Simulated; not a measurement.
# S8PbMo6, PBE: a self-consistent calculation at fixed positions

Program: an electronic-structure code (development build), plane waves with its own PAW datasets. The cell is strained, with displaced atoms. It was generated, and needn't be a real material.

## Input

Lengths are in Å, energies in eV and positions fractional. Keys for the starting density, mixing and convergence are left out.

```yaml
crystal:
  lattice:
    - [4.504466, 2.40819, 4.097659]
    - [-4.281677, 2.681196, 3.638955]
    - [0.347825, -5.215753, 3.956274]
  atoms:
    - { symbol: S, position: [0.250409, 0.2421, 0.246912] }
    - { symbol: S, position: [0.740031, 0.767058, 0.759319] }
    - { symbol: S, position: [0.371939, 0.128306, 0.734323] }
    - { symbol: S, position: [0.736552, 0.373245, 0.125633] }
    - { symbol: S, position: [0.131953, 0.719044, 0.380774] }
    - { symbol: S, position: [0.630666, 0.873547, 0.243467] }
    - { symbol: S, position: [0.262815, 0.612926, 0.907242] }
    - { symbol: S, position: [0.878129, 0.260502, 0.611728] }
    - { symbol: Pb, position: [0.011331, 0.987865, 0.006365] }
    - { symbol: Mo, position: [0.223633, 0.409878, 0.568892] }
    - { symbol: Mo, position: [0.541584, 0.232595, 0.426307] }
    - { symbol: Mo, position: [0.416211, 0.545954, 0.218919] }
    - { symbol: Mo, position: [0.767618, 0.578707, 0.408684] }
    - { symbol: Mo, position: [0.438915, 0.769506, 0.603398] }
    - { symbol: Mo, position: [0.597715, 0.420429, 0.759703] }
kpoints:
  mp_grid: { grid: [3, 3, 3], shift: [0.5, 0.0, 0.0] }
magnetization:
  spin_polarized: false
scf:
  occupations: { method: fermi_dirac }
  lower_state_search: "off"
hamiltonian:
  pseudopotentials: { kind: paw }
  xc: pbe
basis:
  ecutwfc: 420
```

## Result

- Free energy: -48865.9687 eV per cell, -3257.7312 eV per atom (its zero depends on the PAW datasets)
- Energy extrapolated to zero smearing: -48865.8670 eV per cell
- Valence electrons: 146
- k-points at the start of the run: 14
- Spin: not polarised

Electrons near each atom are the smooth valence density's integral over a sphere (radii in Å: S 1.32, Pb 1.40, Mo 1.40). The spheres may overlap, only waves up to 11 Å⁻¹ are summed, and the values aren't ionic charges.

| Atom | Electrons |
|---|---|
| S 1 | 5.75 |
| S 2 | 5.54 |
| S 3 | 5.82 |
| S 4 | 5.74 |
| S 5 | 5.65 |
| S 6 | 5.54 |
| S 7 | 5.58 |
| S 8 | 5.70 |
| Pb 9 | 11.87 |
| Mo 10 | 13.28 |
| Mo 11 | 13.41 |
| Mo 12 | 13.40 |
| Mo 13 | 13.14 |
| Mo 14 | 13.05 |
| Mo 15 | 13.28 |

Long-wave Fourier components of the smooth valence density, as its integral over the cell times exp(-iG·r), in electrons:

| h k l | d, Å | Re | Im |
|---|---|---|---|
| 0 0 1 | 6.504 | -26.5 | -0.86 |
| 1 0 0 | 6.490 | -29.3 | -1.41 |
| 0 1 0 | 6.215 | -29.1 | -2.64 |
| 1 0 1 | 4.906 | 19.5 | -1.52 |
| 1 1 0 | 4.617 | 17.1 | 1.35 |
| 0 1 -1 | 4.569 | 16.1 | 1.26 |
| 0 1 1 | 4.421 | 18.9 | 6.66 |
| 1 -1 0 | 4.371 | 17.8 | -2.59 |
| 1 0 -1 | 4.335 | 16.0 | 1.52 |
| 1 1 1 | 3.882 | 25.6 | 0.51 |
| 1 -1 1 | 3.820 | 9.56 | -2.51 |
| 1 1 -1 | 3.657 | 12.2 | -0.66 |
| 1 -1 -1 | 3.462 | 12.8 | 3.97 |
| 0 0 2 | 3.252 | -1.78 | -3.75 |

This state isn't known to be the ground state.
